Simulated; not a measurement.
# Os, a composed functional: a self-consistent calculation at fixed positions

Program: an electronic-structure code (development build), plane waves with its own PAW datasets. The system is an isolated atom, molecule or cluster in a periodic box.

## Input

Lengths are in Å, energies in eV and positions fractional. Keys for the starting density, mixing and convergence are left out.

```yaml
crystal:
  lattice:
    - [8.453385, 0.0, 0.0]
    - [0.0, 8.453385, 0.0]
    - [0.0, 0.0, 8.453385]
  atoms:
    - { symbol: Os, position: [0.5, 0.5, 0.5], spin: 4.0 }
kpoints:
  mp_grid: { grid: [1, 1, 1], shift: [0.0, 0.0, 0.0] }
magnetization:
  spin_polarized: true
scf:
  occupations: { method: gaussian, width: 0.0269 }
hamiltonian:
  pseudopotentials: { kind: paw }
  xc: { exchange: rpw86, correlation: lyp }
basis:
  ecutwfc: 420
```

## Result

- Free energy: -11440.0196 eV per cell, -11440.0196 eV per atom (its zero depends on the PAW datasets)
- Energy extrapolated to zero smearing: -11440.0121 eV per cell
- Valence electrons: 16
- k-points at the start of the run: 1
- Spin: collinear
- Total spin moment of the cell: about 4.0 μB

Electrons near each atom are the smooth valence density's integral over a sphere (radii in Å: Os 1.40). The spheres may overlap, only waves up to 11 Å⁻¹ are summed, and the values aren't ionic charges. The spin moments are the program's own, from other spheres that don't overlap.

| Atom | Electrons | Spin moment, μB |
|---|---|---|
| Os 1 | 13.97 | 4.00 |

Long-wave Fourier components of the smooth valence density, as its integral over the cell times exp(-iG·r), in electrons:

| h k l | d, Å | Re | Im |
|---|---|---|---|
| 0 0 1 | 8.453 | -14.7 | 0.00 |
| 0 1 0 | 8.453 | -14.7 | 0.00 |
| 1 0 0 | 8.453 | -14.7 | 0.00 |
| 0 1 1 | 5.977 | 13.5 | 0.00 |
| 0 1 -1 | 5.977 | 13.5 | 0.00 |
| 1 0 1 | 5.977 | 13.5 | 0.00 |
| 1 0 -1 | 5.977 | 13.5 | 0.00 |
| 1 1 0 | 5.977 | 13.5 | 0.00 |
| 1 -1 0 | 5.977 | 13.5 | 0.00 |
| 1 1 1 | 4.881 | -12.5 | 0.00 |
| 1 1 -1 | 4.881 | -12.5 | 0.00 |
| 1 -1 1 | 4.881 | -12.5 | 0.00 |
| 1 -1 -1 | 4.881 | -12.5 | 0.00 |
| 0 0 2 | 4.227 | 11.6 | 0.00 |

This state isn't known to be the ground state.
